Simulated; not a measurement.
# Sm2Co2SiC, r2SCAN: a self-consistent calculation at fixed positions

Program: an electronic-structure code (development build), plane waves with its own PAW datasets. The cell is disordered. It was generated, and needn't be a real material.

## Input

Lengths are in Å, energies in eV and positions fractional. Keys for the starting density, mixing and convergence are left out.

```yaml
crystal:
  lattice:
    - [5.161513, 0.683505, 0.011788]
    - [0.716714, 4.212522, -0.65275]
    - [-0.691696, 0.902297, 5.343571]
  atoms:
    - { symbol: Sm, position: [0.727376, 0.828504, 0.724174] }
    - { symbol: Sm, position: [0.116333, 0.690471, 0.258083] }
    - { symbol: Co, position: [0.643574, 0.230133, 0.284572] }
    - { symbol: Co, position: [0.074356, 0.207174, 0.601083] }
    - { symbol: Si, position: [0.304068, 0.123632, 0.001205] }
    - { symbol: C, position: [0.390766, 0.546087, 0.876993] }
kpoints:
  mp_grid: { grid: [4, 4, 4], shift: [0.0, 0.5, 0.0] }
magnetization:
  spin_polarized: false
scf:
  occupations: { method: fermi_dirac }
  lower_state_search: standard
hamiltonian:
  pseudopotentials: { kind: paw }
  xc: r2scan
basis:
  ecutwfc: 500
```

## Result

- Free energy: -27655.7441 eV per cell, -4609.2907 eV per atom (its zero depends on the PAW datasets)
- Energy extrapolated to zero smearing: -27655.5288 eV per cell
- Valence electrons: 74
- k-points at the start of the run: 32
- Spin: not polarised

Electrons near each atom are the smooth valence density's integral over a sphere (radii in Å: Sm 1.40, Co 1.39, Si 1.40, C 1.06). The spheres may overlap, only waves up to 11 Å⁻¹ are summed, and the values aren't ionic charges.

| Atom | Electrons |
|---|---|
| Sm 1 | 13.73 |
| Sm 2 | 13.81 |
| Co 3 | 16.44 |
| Co 4 | 16.53 |
| Si 5 | 3.53 |
| C 6 | 3.37 |

Long-wave Fourier components of the smooth valence density, as its integral over the cell times exp(-iG·r), in electrons:

| h k l | d, Å | Re | Im |
|---|---|---|---|
| 0 0 1 | 5.434 | -13.3 | -3.71 |
| 1 0 0 | 4.953 | 8.13 | 4.55 |
| 0 1 0 | 4.133 | 5.41 | -8.68 |
| 1 0 -1 | 3.866 | -8.99 | -6.73 |
| 1 1 0 | 3.761 | 1.97 | 9.93 |
| 1 0 1 | 3.485 | -11.3 | 3.74 |
| 0 1 1 | 3.327 | -9.79 | 17.5 |
| 0 1 -1 | 3.254 | 0.65 | 4.45 |
| 1 1 -1 | 3.180 | -19.6 | 27.7 |
| 1 1 1 | 3.012 | 22.6 | -12.3 |
| 1 -1 0 | 2.796 | -1.43 | 5.02 |
| 0 0 2 | 2.717 | -21.8 | -6.09 |
| 1 -1 -1 | 2.565 | 15.7 | -32.7 |
| 1 0 -2 | 2.494 | 9.80 | 1.14 |

This state isn't known to be the ground state.
